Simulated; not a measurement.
# H5Ca2Ni2, a composed functional: a self-consistent calculation at fixed positions

Program: an electronic-structure code (development build), plane waves with its own PAW datasets. The cell is a crystal's, with a point defect. It was generated, and needn't be a real material.

## Input

Lengths are in Å, energies in eV and positions fractional. Keys for the starting density, mixing and convergence are left out.

```yaml
crystal:
  lattice:
    - [6.930274, 0.100975, 0.012644]
    - [0.050487, 3.580831, 0.014335]
    - [0.006322, 0.014335, 3.614125]
  atoms:
    - { symbol: H, position: [0.256044, 0.99748, 0.976043] }
    - { symbol: H, position: [0.745219, 0.009767, 0.000511] }
    - { symbol: H, position: [0.500371, 0.499532, 0.983373] }
    - { symbol: H, position: [0.013711, 0.999707, 0.477926] }
    - { symbol: H, position: [0.485592, 0.001659, 0.530276] }
    - { symbol: Ca, position: [0.235825, 0.469267, 0.535195] }
    - { symbol: Ca, position: [0.733892, 0.524389, 0.535662] }
    - { symbol: Ni, position: [0.003923, 0.96131, 0.026506] }
    - { symbol: Ni, position: [0.504686, 0.004825, 0.032131] }
kpoints:
  mp_grid: { grid: [3, 5, 5], shift: [0.0, 0.0, 0.5] }
magnetization:
  spin_polarized: false
scf:
  occupations: { method: fermi_dirac }
  lower_state_search: "off"
hamiltonian:
  pseudopotentials: { kind: paw }
  xc:
    exchange: { pbe: { weight: 1.0, kappa: 1.028, mu: 0.2747 } }
    correlation: pbe
basis:
  ecutwfc: 420
```

## Result

- Free energy: -15479.4066 eV per cell, -1719.9341 eV per atom (its zero depends on the PAW datasets)
- Energy extrapolated to zero smearing: -15479.3628 eV per cell
- Valence electrons: 61
- k-points at the start of the run: 38
- Spin: not polarised

Electrons near each atom are the smooth valence density's integral over a sphere (radii in Å: H 0.66, Ca 1.40, Ni 1.38). The spheres may overlap, only waves up to 11 Å⁻¹ are summed, and the values aren't ionic charges.

| Atom | Electrons |
|---|---|
| H 1 | 0.69 |
| H 2 | 0.70 |
| H 3 | 0.68 |
| H 4 | 0.69 |
| H 5 | 0.68 |
| Ca 6 | 8.56 |
| Ca 7 | 8.54 |
| Ni 8 | 17.68 |
| Ni 9 | 17.91 |

Long-wave Fourier components of the smooth valence density, as its integral over the cell times exp(-iG·r), in electrons:

| h k l | d, Å | Re | Im |
|---|---|---|---|
| 1 0 0 | 6.928 | -1.06 | -0.10 |
| 0 0 1 | 3.614 | 17.2 | -2.32 |
| 0 1 0 | 3.580 | 18.6 | 2.80 |
| 2 0 0 | 3.464 | 17.5 | -3.99 |
| 1 1 0 | 3.218 | -1.60 | 3.55 |
| 1 0 1 | 3.209 | -0.47 | 0.35 |
| 1 0 -1 | 3.200 | -0.72 | 0.09 |
| 1 -1 0 | 3.144 | 2.18 | -3.70 |
| 0 1 1 | 2.553 | 33.3 | -3.83 |
| 0 1 -1 | 2.533 | 32.2 | 9.28 |
| 2 1 0 | 2.526 | 33.1 | 3.27 |
| 2 0 1 | 2.505 | 31.7 | -6.16 |
| 2 0 -1 | 2.497 | 31.4 | 7.01 |
| 2 -1 0 | 2.454 | 32.2 | -2.32 |

This state isn't known to be the ground state.
